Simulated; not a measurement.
# Bi2Cl4Cu2S2, r2SCAN +U: a self-consistent calculation at fixed positions

Program: an electronic-structure code (development build), plane waves with its own PAW datasets. The cell is a slab in vacuum. It was generated, and needn't be a real material.

## Input

Lengths are in Å, energies in eV and positions fractional. Keys for the starting density, mixing and convergence are left out.

```yaml
crystal:
  lattice:
    - [8.562643, 0.0, 0.0]
    - [-0.082956, -6.570664, 0.0]
    - [0.0, 0.0, 13.419565]
  atoms:
    - { symbol: Bi, position: [0.777093, 0.505275, 0.138111] }
    - { symbol: Bi, position: [0.276555, 0.753143, 0.25172] }
    - { symbol: Cl, position: [0.447735, 0.405437, 0.154019] }
    - { symbol: Cl, position: [0.953797, 0.8699, 0.238018] }
    - { symbol: Cl, position: [0.566948, 0.852072, 0.241655] }
    - { symbol: Cl, position: [0.078384, 0.404039, 0.15339] }
    - { symbol: Cu, position: [0.509692, 0.034741, 0.055201], spin: 4.99 }
    - { symbol: Cu, position: [0.996891, 0.050133, 0.046077], spin: -4.99 }
    - { symbol: S, position: [0.758185, 0.143394, 0.035258] }
    - { symbol: S, position: [0.242926, 0.935501, 0.069427] }
kpoints:
  mp_grid: { grid: [2, 3, 1], shift: [0.0, 0.5, 0.0] }
magnetization:
  spin_polarized: true
scf:
  occupations: { method: fermi_dirac }
  lower_state_search: "off"
hamiltonian:
  pseudopotentials: { kind: paw }
  xc: r2scan
  hubbard:
    projectors: all-electron-ortho-atomic
    sites: [{ species: Cu, l: d, u_eff: 5.68 }]
basis:
  ecutwfc: 500
```

## Result

- Free energy: -44232.7782 eV per cell, -4423.2778 eV per atom (its zero depends on the PAW datasets)
- Valence electrons: 108
- Spin: collinear
- Total spin moment of the cell: about -0.1 μB

Electrons near each atom are the smooth valence density's integral over a sphere (radii in Å: Bi 1.40, Cl 1.28, Cu 1.40, S 1.32). The spheres may overlap, only waves up to 11 Å⁻¹ are summed, and the values aren't ionic charges. The spin moments are the program's own, from other spheres that don't overlap.

| Atom | Electrons | Spin moment, μB |
|---|---|---|
| Bi 1 | 12.47 | -0.06 |
| Bi 2 | 12.50 | 0.00 |
| Cl 3 | 6.14 | 0.00 |
| Cl 4 | 6.17 | 0.00 |
| Cl 5 | 6.20 | 0.00 |
| Cl 6 | 6.15 | -0.01 |
| Cu 7 | 18.33 | 0.01 |
| Cu 8 | 18.52 | 0.01 |
| S 9 | 5.32 | 0.06 |
| S 10 | 5.23 | 0.00 |

Long-wave Fourier components of the smooth valence density, as its integral over the cell times exp(-iG·r), in electrons:

| h k l | d, Å | Re | Im |
|---|---|---|---|
| 0 0 1 | 13.420 | 64.1 | -65.3 |
| 1 0 0 | 8.562 | 0.51 | 0.83 |
| 1 0 1 | 7.218 | -1.18 | 8.61 |
| 1 0 -1 | 7.218 | 5.48 | 6.00 |
| 0 0 2 | 6.710 | 5.23 | -52.7 |
| 0 1 0 | 6.571 | 27.7 | 4.06 |
| 0 1 1 | 5.901 | 39.3 | -17.7 |
| 0 1 -1 | 5.901 | 13.1 | -10.1 |
| 1 0 2 | 5.281 | 9.90 | 8.88 |
| 1 0 -2 | 5.281 | -3.84 | 10.0 |
| 1 -1 0 | 5.245 | -12.3 | -1.77 |
| 1 1 0 | 5.181 | 10.2 | -8.74 |
| 1 -1 1 | 4.885 | -6.10 | 5.62 |
| 1 -1 -1 | 4.885 | -2.43 | -12.0 |

This state isn't known to be the ground state.
